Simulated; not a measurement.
# Pt3Mg3Tm3, PBE: a self-consistent calculation at fixed positions

Program: an electronic-structure code (development build), plane waves with its own PAW datasets. The cell is a known structure type with other elements put in, at an estimated volume. It was generated, and needn't be a real material.

## Input

Lengths are in Å, energies in eV and positions fractional. Keys for the starting density, mixing and convergence are left out.

```yaml
crystal:
  lattice:
    - [7.24332016, 0.0, 0.0]
    - [-3.62166008, 6.27290073, 0.0]
    - [0.0, 0.0, 3.98073065]
  atoms:
    - { symbol: Pt, position: [0.3333, 0.6667, 0.5] }
    - { symbol: Pt, position: [0.6667, 0.3333, 0.5] }
    - { symbol: Mg, position: [0.2414, 0.0, 0.5] }
    - { symbol: Mg, position: [0.7586, 0.7586, 0.5] }
    - { symbol: Mg, position: [0.0, 0.2414, 0.5] }
    - { symbol: Pt, position: [0.0, 0.0, 0.0] }
    - { symbol: Tm, position: [0.58663, 0.0, 0.0], spin: 2.0 }
    - { symbol: Tm, position: [0.41337, 0.41337, 0.0], spin: -2.0 }
    - { symbol: Tm, position: [0.0, 0.58663, 0.0], spin: 2.0 }
kpoints:
  mp_grid: { grid: [3, 3, 5], shift: [0.0, 0.0, 0.5] }
magnetization:
  spin_polarized: true
scf:
  occupations: { method: cold, width: 0.0814 }
hamiltonian:
  pseudopotentials: { kind: paw }
  xc: pbe
basis:
  ecutwfc: 420
```

## Result

- Free energy: -82082.9874 eV per cell, -9120.3319 eV per atom (its zero depends on the PAW datasets)
- Energy extrapolated to zero smearing: -82082.9895 eV per cell
- Valence electrons: 153
- k-points at the start of the run: 23 (the crystal's symmetry wasn't imposed)
- Spin: collinear
- Total spin moment of the cell: about 1.3 μB

Electrons near each atom are the smooth valence density's integral over a sphere (radii in Å: Pt 1.40, Mg 1.40, Tm 1.40). The spheres may overlap, only waves up to 11 Å⁻¹ are summed, and the values aren't ionic charges. The spin moments are the program's own, from other spheres that don't overlap.

| Atom | Electrons | Spin moment, μB |
|---|---|---|
| Pt 1 | 17.05 | 0.00 |
| Pt 2 | 17.05 | 0.00 |
| Mg 3 | 9.23 | 0.00 |
| Mg 4 | 9.23 | 0.00 |
| Mg 5 | 9.23 | 0.00 |
| Pt 6 | 17.15 | 0.00 |
| Tm 7 | 20.95 | 1.37 |
| Tm 8 | 20.95 | -1.37 |
| Tm 9 | 20.95 | 1.37 |

Long-wave Fourier components of the smooth valence density, as its integral over the cell times exp(-iG·r), in electrons:

| h k l | d, Å | Re | Im |
|---|---|---|---|
| 0 1 0 | 6.273 | -4.66 | 0.00 |
| 1 0 0 | 6.273 | -4.66 | 0.00 |
| 1 -1 0 | 6.273 | -4.68 | 0.00 |
| 0 0 1 | 3.981 | 16.8 | 0.00 |
| 1 1 0 | 3.622 | 9.58 | 18.8 |
| 1 -2 0 | 3.622 | 9.58 | 18.8 |
| 2 -1 0 | 3.622 | 9.58 | -18.8 |
| 0 1 1 | 3.361 | 3.84 | 0.00 |
| 0 1 -1 | 3.361 | 3.85 | 0.00 |
| 1 0 1 | 3.361 | 3.85 | 0.00 |
| 1 0 -1 | 3.361 | 3.85 | 0.00 |
| 1 -1 1 | 3.361 | 3.86 | 0.00 |
| 1 -1 -1 | 3.361 | 3.87 | 0.00 |
| 0 2 0 | 3.136 | 24.0 | 0.00 |

This state isn't known to be the ground state. An open f shell has many self-consistent states, and a run often ends in a higher one.
